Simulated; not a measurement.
# Hf2Au, a composed functional: a self-consistent calculation at fixed positions

Program: an electronic-structure code (development build), plane waves with its own PAW datasets. The cell is a known structure type with other elements put in, at an estimated volume. It was generated, and needn't be a real material.

## Input

Lengths are in Å, energies in eV and positions fractional. Keys for the starting density, mixing and convergence are left out.

```yaml
crystal:
  lattice:
    - [0.0, 3.291638, 0.0]
    - [3.291638, 0.0, 0.0]
    - [1.645819, 1.645819, -5.781163]
  atoms:
    - { symbol: Hf, position: [0.34, 0.34, 0.32] }
    - { symbol: Hf, position: [0.66, 0.66, 0.68] }
    - { symbol: Au, position: [0.0, 0.0, 0.0] }
kpoints:
  mp_grid: { grid: [6, 6, 3], shift: [0.0, 0.0, 0.0] }
magnetization:
  spin_polarized: false
scf:
  occupations: { method: tetrahedron }
  lower_state_search: "off"
hamiltonian:
  pseudopotentials: { kind: paw }
  xc: { exchange: { b88: 0.7, rpw86: 0.3 }, correlation: lyp }
basis:
  ecutwfc: 420
```

## Result

- Free energy: -44700.3921 eV per cell, -14900.1307 eV per atom (its zero depends on the PAW datasets)
- Valence electrons: 71
- k-points at the start of the run: 34
- Spin: not polarised

Electrons near each atom are the smooth valence density's integral over a sphere (radii in Å: Hf 1.40, Au 1.40). The spheres may overlap, only waves up to 11 Å⁻¹ are summed, and the values aren't ionic charges.

| Atom | Electrons |
|---|---|
| Hf 1 | 23.95 |
| Hf 2 | 23.95 |
| Au 3 | 18.01 |

Long-wave Fourier components of the smooth valence density, as its integral over the cell times exp(-iG·r), in electrons:

| h k l | d, Å | Re | Im |
|---|---|---|---|
| 0 0 1 | 5.781 | -3.09 | 0.00 |
| 0 1 0 | 3.166 | -6.95 | 0.00 |
| 0 1 1 | 3.166 | -6.94 | 0.00 |
| 1 0 0 | 3.166 | -6.95 | 0.00 |
| 1 0 1 | 3.166 | -6.94 | 0.00 |
| 0 0 2 | 2.891 | -10.1 | 0.00 |
| 0 1 2 | 2.503 | 39.7 | 0.00 |
| 0 1 -1 | 2.503 | 39.7 | 0.00 |
| 1 0 2 | 2.503 | 39.7 | 0.00 |
| 1 0 -1 | 2.503 | 39.7 | 0.00 |
| 1 1 1 | 2.328 | 37.2 | 0.00 |
| 1 -1 0 | 2.328 | 37.2 | 0.00 |
| 1 1 0 | 2.159 | -3.25 | 0.00 |
| 1 1 2 | 2.159 | -3.25 | 0.00 |

This state isn't known to be the ground state.
